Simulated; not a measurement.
# SrMnF3, a composed functional: a self-consistent calculation at fixed positions

Program: an electronic-structure code (development build), plane waves with its own PAW datasets. The cell is a known structure type with other elements put in, at an estimated volume. It was generated, and needn't be a real material.

## Input

Lengths are in Å, energies in eV and positions fractional. Keys for the starting density, mixing and convergence are left out.

```yaml
crystal:
  lattice:
    - [3.98599957, 0.0, 0.0]
    - [0.0, 3.98599957, 0.0]
    - [0.0, 0.0, 3.98599957]
  atoms:
    - { symbol: Sr, position: [0.0, 0.0, 0.0] }
    - { symbol: Mn, position: [0.5, 0.5, 0.5] }
    - { symbol: F, position: [0.0, 0.5, 0.5] }
    - { symbol: F, position: [0.5, 0.0, 0.5] }
    - { symbol: F, position: [0.5, 0.5, 0.0] }
kpoints:
  mp_grid: { grid: [5, 5, 5], shift: [0.0, 0.0, 0.0] }
magnetization:
  spin_polarized: false
scf:
  occupations: { method: fermi_dirac }
  lower_state_search: "off"
hamiltonian:
  pseudopotentials: { kind: paw }
  xc: { exchange: r2scan, correlation: pbe }
basis:
  ecutwfc: 500
```

## Result

- Free energy: -9890.4877 eV per cell, -1978.0975 eV per atom (its zero depends on the PAW datasets)
- Energy extrapolated to zero smearing: -9890.4622 eV per cell
- Valence electrons: 46
- k-points at the start of the run: 10
- Spin: not polarised

Electrons near each atom are the smooth valence density's integral over a sphere (radii in Å: Sr 1.40, Mn 1.40, F 0.96). The spheres may overlap, only waves up to 11 Å⁻¹ are summed, and the values aren't ionic charges.

| Atom | Electrons |
|---|---|
| Sr 1 | 7.95 |
| Mn 2 | 15.26 |
| F 3 | 6.80 |
| F 4 | 6.80 |
| F 5 | 6.80 |

Long-wave Fourier components of the smooth valence density, as its integral over the cell times exp(-iG·r), in electrons:

| h k l | d, Å | Re | Im |
|---|---|---|---|
| 0 0 1 | 3.986 | -12.2 | 0.00 |
| 0 1 0 | 3.986 | -12.2 | 0.00 |
| 1 0 0 | 3.986 | -12.2 | 0.00 |
| 0 1 1 | 2.818 | 9.14 | 0.00 |
| 0 1 -1 | 2.818 | 9.14 | 0.00 |
| 1 0 1 | 2.818 | 9.14 | 0.00 |
| 1 0 -1 | 2.818 | 9.14 | 0.00 |
| 1 1 0 | 2.818 | 9.14 | 0.00 |
| 1 -1 0 | 2.818 | 9.14 | 0.00 |
| 1 1 1 | 2.301 | 8.18 | 0.00 |
| 1 1 -1 | 2.301 | 8.18 | 0.00 |
| 1 -1 1 | 2.301 | 8.18 | 0.00 |
| 1 -1 -1 | 2.301 | 8.18 | 0.00 |
| 0 0 2 | 1.993 | 21.8 | 0.00 |

This state isn't known to be the ground state.
